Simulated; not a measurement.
# CsBe2P2, r2SCAN50: a self-consistent calculation at fixed positions

Program: an electronic-structure code (development build), plane waves with its own PAW datasets. The cell is a known structure type with other elements put in, at an estimated volume. It was generated, and needn't be a real material.

## Input

Lengths are in Å, energies in eV and positions fractional. Keys for the starting density, mixing and convergence are left out.

```yaml
crystal:
  lattice:
    - [0.0, 3.922978, 0.0]
    - [3.922978, 0.0, 0.0]
    - [1.961489, 1.961489, -6.803944]
  atoms:
    - { symbol: Cs, position: [0.0, 0.0, 0.0] }
    - { symbol: Be, position: [0.75, 0.25, 0.5] }
    - { symbol: Be, position: [0.25, 0.75, 0.5] }
    - { symbol: P, position: [0.3362, 0.3362, 0.3276] }
    - { symbol: P, position: [0.6638, 0.6638, 0.6724] }
kpoints:
  mp_grid: { grid: [3, 3, 2], shift: [0, 0, 0] }
magnetization:
  spin_polarized: false
scf:
  occupations: { method: gaussian, width: 0.2336 }
hamiltonian:
  pseudopotentials: { kind: paw }
  xc: r2scan50
basis:
  ecutwfc: 500
```

## Result

The hybrid ran on the mesh above. Its free energy and density were then corrected to a 5×5×3 mesh, by adding the change that an r2SCAN run showed between the two meshes.

- Free energy: -7391.8383 eV per cell, -1478.3677 eV per atom (its zero depends on the PAW datasets)
- Valence electrons: 23
- k-points at the start of the run: 8
- Spin: not polarised

Electrons near each atom are the smooth valence density's integral over a sphere (radii in Å: Cs 1.40, Be 1.31, P 1.39). The spheres may overlap, only waves up to 11 Å⁻¹ are summed, and the values aren't ionic charges.

| Atom | Electrons |
|---|---|
| Cs 1 | 6.70 |
| Be 2 | 1.90 |
| Be 3 | 1.90 |
| P 4 | 4.53 |
| P 5 | 4.53 |

Long-wave Fourier components of the smooth valence density, as its integral over the cell times exp(-iG·r), in electrons:

| h k l | d, Å | Re | Im |
|---|---|---|---|
| 0 0 1 | 6.804 | 0.02 | 0.00 |
| 0 1 0 | 3.769 | 1.53 | 0.00 |
| 0 1 1 | 3.769 | 1.53 | 0.00 |
| 1 0 0 | 3.769 | 1.53 | 0.00 |
| 1 0 1 | 3.769 | 1.53 | 0.00 |
| 0 0 2 | 3.402 | 2.48 | 0.00 |
| 0 1 2 | 2.967 | 6.36 | 0.00 |
| 0 1 -1 | 2.967 | 6.39 | 0.00 |
| 1 0 2 | 2.967 | 6.36 | 0.00 |
| 1 0 -1 | 2.967 | 6.39 | 0.00 |
| 1 1 1 | 2.774 | 4.66 | 0.00 |
| 1 -1 0 | 2.774 | 4.65 | 0.00 |
| 1 1 0 | 2.569 | 1.51 | 0.00 |
| 1 1 2 | 2.569 | 1.52 | 0.00 |

This state isn't known to be the ground state.
